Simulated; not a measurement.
# CuO2Cr, PBE +U: a self-consistent calculation at fixed positions

Program: an electronic-structure code (development build), plane waves with its own PAW datasets. The cell matches entry 8104066 of the Crystallography Open Database, at 0.972 times its volume per atom.

## Input

Lengths are in Å, energies in eV and positions fractional. Keys for the starting density, mixing and convergence are left out.

```yaml
crystal:
  lattice:
    - [1.47263608, 0.85023016, 5.64607902]
    - [-1.47263608, 0.85023016, 5.64607902]
    - [0.0, -1.70045042, 5.64607902]
  atoms:
    - { symbol: Cu, position: [0.0, 0.0, 0.0], spin: 1.0 }
    - { symbol: O, position: [0.10792, 0.10792, 0.10792] }
    - { symbol: O, position: [0.89208, 0.89208, 0.89208] }
    - { symbol: Cr, position: [0.5, 0.5, 0.5], spin: -3.0 }
kpoints:
  mp_grid: { grid: [7, 7, 7], shift: [0.0, 0.0, 0.0] }
magnetization:
  spin_polarized: true
scf:
  occupations: { method: cold, width: 0.2934 }
hamiltonian:
  pseudopotentials: { kind: paw }
  xc: pbe
  hubbard:
    projectors: all-electron-ortho-atomic
    sites: [{ species: Cr, l: d, u_eff: 2.38 }]
basis:
  ecutwfc: 420
```

## Result

- Free energy: -11137.0952 eV per cell, -2784.2738 eV per atom (its zero depends on the PAW datasets)
- Energy extrapolated to zero smearing: -11137.0952 eV per cell
- Valence electrons: 45
- k-points at the start of the run: 44
- Spin: collinear
- Total spin moment of the cell: about -3.0 μB

Electrons near each atom are the smooth valence density's integral over a sphere (radii in Å: Cu 1.40, O 0.95, Cr 1.40). The spheres may overlap, only waves up to 11 Å⁻¹ are summed, and the values aren't ionic charges. The spin moments are the program's own, from other spheres that don't overlap.

| Atom | Electrons | Spin moment, μB |
|---|---|---|
| Cu 1 | 19.07 | 0.00 |
| O 2 | 5.81 | 0.01 |
| O 3 | 5.81 | 0.01 |
| Cr 4 | 14.27 | -2.43 |

Eigenvalues of the Hubbard occupation matrices (spin up; spin down):

- Cr 4 3d: 0.08 0.09 0.09 0.24 0.24; 0.34 0.34 0.98 0.98 0.99

Long-wave Fourier components of the smooth valence density, as its integral over the cell times exp(-iG·r), in electrons:

| h k l | d, Å | Re | Im |
|---|---|---|---|
| 1 1 1 | 5.646 | 0.29 | 0.00 |
| 2 2 2 | 2.823 | 18.0 | 0.00 |
| 0 1 0 | 2.522 | 11.2 | 0.00 |
| 1 0 0 | 2.522 | 11.2 | 0.00 |
| 0 0 1 | 2.522 | 11.2 | 0.00 |
| 0 1 1 | 2.442 | 22.7 | 0.00 |
| 1 0 1 | 2.442 | 22.7 | 0.00 |
| 1 1 0 | 2.442 | 22.7 | 0.00 |
| 1 1 2 | 2.185 | 13.3 | 0.00 |
| 1 2 1 | 2.185 | 13.3 | 0.00 |
| 2 1 1 | 2.185 | 13.3 | 0.00 |
| 1 2 2 | 2.038 | -1.23 | 0.00 |
| 2 1 2 | 2.038 | -1.23 | 0.00 |
| 2 2 1 | 2.038 | -1.23 | 0.00 |

This state isn't known to be the ground state.
